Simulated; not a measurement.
# ZnGeIn2, PBEsol: a self-consistent calculation at fixed positions

Program: an electronic-structure code (development build), plane waves with its own PAW datasets. The cell is a known structure type with other elements put in, at an estimated volume, with no exact symmetry. It was generated, and needn't be a real material.

## Input

Lengths are in Å, energies in eV and positions fractional. Keys for the starting density, mixing and convergence are left out.

```yaml
crystal:
  lattice:
    - [0.03859565, 3.45490008, 3.51419627]
    - [3.52938597, -0.02792156, 3.58071348]
    - [3.48341581, 3.47544713, 0.0180486]
  atoms:
    - { symbol: Zn, position: [0.786699, 0.731636, 0.727836] }
    - { symbol: Ge, position: [0.509671, 0.468347, 0.459221] }
    - { symbol: In, position: [0.038278, 0.989932, 0.988347] }
    - { symbol: In, position: [0.239518, 0.226305, 0.264743] }
kpoints:
  mp_grid: { grid: [5, 5, 5], shift: [0.5, 0.0, 0.5] }
magnetization:
  spin_polarized: false
scf:
  occupations: { method: fermi_dirac }
hamiltonian:
  pseudopotentials: { kind: paw }
  xc: pbesol
basis:
  ecutwfc: 420
```

## Result

- Free energy: -18584.4356 eV per cell, -4646.1089 eV per atom (its zero depends on the PAW datasets)
- Energy extrapolated to zero smearing: -18584.4081 eV per cell
- Valence electrons: 52
- k-points at the start of the run: 63
- Spin: not polarised

Electrons near each atom are the smooth valence density's integral over a sphere (radii in Å: Zn 1.40, Ge 1.40, In 1.40). The spheres may overlap, only waves up to 11 Å⁻¹ are summed, and the values aren't ionic charges.

| Atom | Electrons |
|---|---|
| Zn 1 | 11.05 |
| Ge 2 | 12.67 |
| In 3 | 11.46 |
| In 4 | 11.48 |

Long-wave Fourier components of the smooth valence density, as its integral over the cell times exp(-iG·r), in electrons:

| h k l | d, Å | Re | Im |
|---|---|---|---|
| 0 1 0 | 4.096 | -1.28 | -1.28 |
| 1 1 1 | 4.053 | -1.88 | -5.62 |
| 0 0 1 | 4.026 | -3.65 | -1.87 |
| 1 0 0 | 3.995 | 0.76 | -1.44 |
| 1 1 0 | 3.537 | 1.38 | -0.85 |
| 0 1 1 | 3.486 | 0.51 | 2.97 |
| 1 0 1 | 3.479 | 1.06 | 1.67 |
| 1 2 1 | 2.514 | 27.0 | 7.30 |
| 0 1 -1 | 2.498 | 28.4 | 0.77 |
| 1 -1 0 | 2.465 | 27.3 | -7.07 |
| 2 1 1 | 2.463 | 27.1 | 0.33 |
| 1 1 2 | 2.460 | 26.4 | 6.34 |
| 1 0 -1 | 2.454 | 26.9 | -6.25 |
| 1 2 0 | 2.150 | -3.93 | -5.01 |

This state isn't known to be the ground state.
